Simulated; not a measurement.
# AgMgAsGeLiAl, PBE: a self-consistent calculation at fixed positions

Program: an electronic-structure code (development build), plane waves with its own PAW datasets. The cell is a stack of two films. It was generated, and needn't be a real material.

## Input

Lengths are in Å, energies in eV and positions fractional. Keys for the starting density, mixing and convergence are left out.

```yaml
crystal:
  lattice:
    - [4.335938, 0.024695, 0.036035]
    - [2.189356, 3.807351, -0.003802]
    - [0.066749, -0.046669, 7.967079]
  atoms:
    - { symbol: Ag, position: [0.274434, 0.402433, 0.069283] }
    - { symbol: Mg, position: [0.23402, 0.472123, 0.423972] }
    - { symbol: As, position: [0.562925, 0.756248, 0.136439] }
    - { symbol: Ge, position: [0.300928, 0.573768, 0.724778] }
    - { symbol: Li, position: [0.541037, 0.944147, 0.822449] }
    - { symbol: Al, position: [0.89779, 0.241383, 0.623417] }
kpoints:
  mp_grid: { grid: [5, 5, 3], shift: [0.5, 0.0, 0.0] }
magnetization:
  spin_polarized: false
scf:
  occupations: { method: fermi_dirac }
  lower_state_search: "off"
hamiltonian:
  pseudopotentials: { kind: paw }
  xc: pbe
basis:
  ecutwfc: 420
```

## Result

- Free energy: -19406.9876 eV per cell, -3234.4979 eV per atom (its zero depends on the PAW datasets)
- Energy extrapolated to zero smearing: -19406.9508 eV per cell
- Valence electrons: 64
- k-points at the start of the run: 38
- Spin: not polarised

Electrons near each atom are the smooth valence density's integral over a sphere (radii in Å: Ag 1.40, Mg 1.40, As 1.40, Ge 1.40, Li 1.40, Al 1.40). The spheres may overlap, only waves up to 11 Å⁻¹ are summed, and the values aren't ionic charges.

| Atom | Electrons |
|---|---|
| Ag 1 | 18.16 |
| Mg 2 | 8.89 |
| As 3 | 13.98 |
| Ge 4 | 13.09 |
| Li 5 | 2.90 |
| Al 6 | 2.04 |

Long-wave Fourier components of the smooth valence density, as its integral over the cell times exp(-iG·r), in electrons:

| h k l | d, Å | Re | Im |
|---|---|---|---|
| 0 0 1 | 7.966 | 14.5 | -5.39 |
| 0 0 2 | 3.983 | 0.64 | -19.5 |
| 0 1 0 | 3.795 | -26.8 | 6.28 |
| 1 1 0 | 3.783 | -7.07 | 16.7 |
| 1 0 0 | 3.746 | -16.6 | -26.7 |
| 0 1 -1 | 3.442 | -0.70 | 1.00 |
| 1 1 1 | 3.429 | -14.8 | 10.3 |
| 1 0 1 | 3.417 | -6.82 | 2.08 |
| 0 1 1 | 3.410 | -1.43 | 1.45 |
| 1 1 -1 | 3.406 | -3.36 | -15.2 |
| 1 0 -1 | 3.364 | -12.9 | -4.94 |
| 0 1 -2 | 2.764 | -8.93 | -16.2 |
| 1 0 2 | 2.757 | 1.55 | 5.96 |
| 1 1 2 | 2.755 | -12.6 | 8.46 |

This state isn't known to be the ground state.
